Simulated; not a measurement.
# Co2C2O6, r2SCAN: a self-consistent calculation at fixed positions

Program: an electronic-structure code (development build), plane waves with its own PAW datasets. The cell is a slab in vacuum. It was generated, and needn't be a real material.

## Input

Lengths are in Å, energies in eV and positions fractional. Keys for the starting density, mixing and convergence are left out.

```yaml
crystal:
  lattice:
    - [4.48557, 0.0, 0.0]
    - [0.4171, -7.632878, 0.0]
    - [0.0, 0.0, 11.086874]
  atoms:
    - { symbol: Co, position: [0.74331, 0.19761, 0.12779], spin: 3.0 }
    - { symbol: Co, position: [0.735329, 0.697819, 0.110329], spin: -3.0 }
    - { symbol: C, position: [0.253492, 0.440911, 0.121979], spin: 0.0 }
    - { symbol: C, position: [0.236608, 0.949612, 0.121306], spin: 0.0 }
    - { symbol: O, position: [0.099265, 0.561819, 0.182391], spin: 0.0 }
    - { symbol: O, position: [0.498204, 0.437696, 0.119407], spin: 0.0 }
    - { symbol: O, position: [0.11616, 0.333885, 0.04569], spin: 0.0 }
    - { symbol: O, position: [0.376886, 0.839254, 0.048737], spin: 0.0 }
    - { symbol: O, position: [0.963393, 0.946642, 0.115315], spin: 0.0 }
    - { symbol: O, position: [0.38756, 0.058872, 0.18559], spin: 0.0 }
kpoints:
  mp_grid: { grid: [4, 3, 1], shift: [0.5, 0.0, 0.0] }
magnetization:
  spin_polarized: true
scf:
  occupations: { method: fermi_dirac, width: 0.0482 }
hamiltonian:
  pseudopotentials: { kind: paw }
  xc: r2scan
basis:
  ecutwfc: 500
```

## Result

- Free energy: -14171.0925 eV per cell, -1417.1093 eV per atom (its zero depends on the PAW datasets)
- Energy extrapolated to zero smearing: -14171.0925 eV per cell
- Valence electrons: 78
- k-points at the start of the run: 6
- Spin: collinear
- Total spin moment of the cell: about 0.0 μB

Electrons near each atom are the smooth valence density's integral over a sphere (radii in Å: Co 1.39, C 1.06, O 0.95). The spheres may overlap, only waves up to 11 Å⁻¹ are summed, and the values aren't ionic charges. The spin moments are the program's own, from other spheres that don't overlap.

| Atom | Electrons | Spin moment, μB |
|---|---|---|
| Co 1 | 15.93 | 2.54 |
| Co 2 | 15.94 | -2.50 |
| C 3 | 6.59 | 0.00 |
| C 4 | 6.02 | 0.00 |
| O 5 | 5.94 | -0.04 |
| O 6 | 6.32 | 0.00 |
| O 7 | 5.86 | 0.04 |
| O 8 | 5.95 | -0.04 |
| O 9 | 6.07 | 0.00 |
| O 10 | 5.92 | 0.03 |

Long-wave Fourier components of the smooth valence density, as the integral over the cell of the density times exp(-iG·r), in electrons:

| h k l | d, Å | Re | Im |
|---|---|---|---|
| 0 0 1 | 11.087 | 54.2 | -49.6 |
| 0 1 0 | 7.633 | 0.40 | -0.50 |
| 0 1 1 | 6.287 | -1.43 | 0.10 |
| 0 1 -1 | 6.287 | 1.28 | 1.28 |
| 0 0 2 | 5.543 | 5.31 | -61.6 |
| 0 1 2 | 4.485 | -1.25 | 2.53 |
| 0 1 -2 | 4.485 | -0.38 | 3.06 |
| 1 0 0 | 4.479 | -1.38 | 10.1 |
| 1 0 1 | 4.153 | 7.17 | 9.14 |
| 1 0 -1 | 4.153 | -8.97 | 6.92 |
| 1 1 0 | 3.958 | -2.13 | 0.20 |
| 0 2 0 | 3.816 | -7.47 | -4.73 |
| 1 -1 0 | 3.774 | -1.11 | 1.08 |
| 1 1 1 | 3.728 | 2.89 | -1.76 |

This state isn't known to be the ground state.
